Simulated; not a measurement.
# Mn6O16Cd4Zn, PBE: a self-consistent calculation at fixed positions

Program: an electronic-structure code (development build), plane waves with its own PAW datasets. The cell is a crystal's, with a point defect. It was generated, and needn't be a real material.

## Input

Lengths are in Å, energies in eV and positions fractional. Keys for the starting density, mixing and convergence are left out.

```yaml
crystal:
  lattice:
    - [-0.011636, 5.903858, 0.033921]
    - [5.505067, -2.962754, -0.042115]
    - [3.396272, -0.060903, -9.516404]
  atoms:
    - { symbol: Mn, position: [0.270547, 0.002454, 0.993053] }
    - { symbol: Mn, position: [0.261518, 0.993851, 0.505488] }
    - { symbol: Mn, position: [0.735052, 0.020003, 0.006949] }
    - { symbol: Mn, position: [0.737677, 0.990459, 0.492335] }
    - { symbol: O, position: [0.08496, 0.16619, 0.051318] }
    - { symbol: O, position: [0.101086, 0.181082, 0.545863] }
    - { symbol: O, position: [0.923928, 0.826239, 0.450802] }
    - { symbol: O, position: [0.920772, 0.853336, 0.947573] }
    - { symbol: Mn, position: [0.988376, 0.988777, 0.25633] }
    - { symbol: Mn, position: [0.9703, 0.984445, 0.742932] }
    - { symbol: O, position: [0.327755, 0.185111, 0.31496] }
    - { symbol: O, position: [0.325246, 0.189129, 0.800541] }
    - { symbol: O, position: [0.159227, 0.837931, 0.193667] }
    - { symbol: O, position: [0.104187, 0.822698, 0.699468] }
    - { symbol: O, position: [0.673065, 0.822786, 0.199279] }
    - { symbol: O, position: [0.669175, 0.794258, 0.704181] }
    - { symbol: O, position: [0.850707, 0.174847, 0.301373] }
    - { symbol: O, position: [0.842792, 0.164489, 0.810448] }
    - { symbol: Cd, position: [0.729008, 0.42695, 0.168076] }
    - { symbol: Cd, position: [0.732125, 0.440466, 0.672439] }
    - { symbol: Cd, position: [0.270195, 0.552029, 0.325385] }
    - { symbol: Cd, position: [0.276251, 0.548168, 0.82942] }
    - { symbol: O, position: [0.61858, 0.208555, 0.019058] }
    - { symbol: O, position: [0.606789, 0.190814, 0.525433] }
    - { symbol: O, position: [0.40511, 0.785395, 0.476635] }
    - { symbol: O, position: [0.387121, 0.808238, 0.96717] }
    - { symbol: Zn, position: [0.862252, 0.57062, 0.383688] }
kpoints:
  mp_grid: { grid: [4, 4, 2], shift: [0.0, 0.0, 0.0] }
magnetization:
  spin_polarized: false
scf:
  occupations: { method: gaussian, width: 0.016 }
  lower_state_search: "off"
hamiltonian:
  pseudopotentials: { kind: paw }
  xc: pbe
basis:
  ecutwfc: 420
```

## Result

- Free energy: -68797.5929 eV per cell, -2548.0590 eV per atom (its zero depends on the PAW datasets)
- Energy extrapolated to zero smearing: -68797.5901 eV per cell
- Valence electrons: 278
- k-points at the start of the run: 20
- Spin: not polarised

Electrons near each atom are the smooth valence density's integral over a sphere (radii in Å: Mn 1.40, O 0.95, Cd 1.40, Zn 1.40). The spheres may overlap, only waves up to 11 Å⁻¹ are summed, and the values aren't ionic charges.

| Atom | Electrons |
|---|---|
| Mn 1 | 16.13 |
| Mn 2 | 15.93 |
| Mn 3 | 16.39 |
| Mn 4 | 15.92 |
| O 5 | 5.66 |
| O 6 | 5.66 |
| O 7 | 5.86 |
| O 8 | 5.65 |
| Mn 9 | 16.23 |
| Mn 10 | 16.58 |
| O 11 | 5.65 |
| O 12 | 5.63 |
| O 13 | 5.67 |
| O 14 | 5.75 |
| O 15 | 5.69 |
| O 16 | 5.72 |
| O 17 | 5.72 |
| O 18 | 5.67 |
| Cd 19 | 18.71 |
| Cd 20 | 18.64 |
| Cd 21 | 18.71 |
| Cd 22 | 18.54 |
| O 23 | 5.78 |
| O 24 | 5.69 |
| O 25 | 5.65 |
| O 26 | 5.67 |
| Zn 27 | 11.95 |

Long-wave Fourier components of the smooth valence density, as its integral over the cell times exp(-iG·r), in electrons:

| h k l | d, Å | Re | Im |
|---|---|---|---|
| 0 0 1 | 9.500 | -8.74 | -7.10 |
| 0 1 1 | 5.374 | 8.32 | -2.93 |
| 0 1 0 | 5.171 | 40.2 | 2.41 |
| 1 0 0 | 5.127 | 23.2 | 11.8 |
| 1 -1 0 | 5.127 | 8.13 | -7.94 |
| 1 -1 -1 | 4.892 | 1.02 | 2.38 |
| 1 0 1 | 4.845 | -2.11 | -9.58 |
| 0 0 2 | 4.750 | -6.39 | 12.0 |
| 0 1 2 | 4.303 | 40.1 | -10.0 |
| 1 0 -1 | 4.239 | -10.6 | -0.43 |
| 1 -1 1 | 4.208 | -6.69 | 12.3 |
| 0 1 -1 | 4.005 | 5.56 | -11.5 |
| 1 -1 -2 | 3.844 | 13.4 | -3.02 |
| 1 0 2 | 3.798 | 17.7 | 1.41 |

This state isn't known to be the ground state.
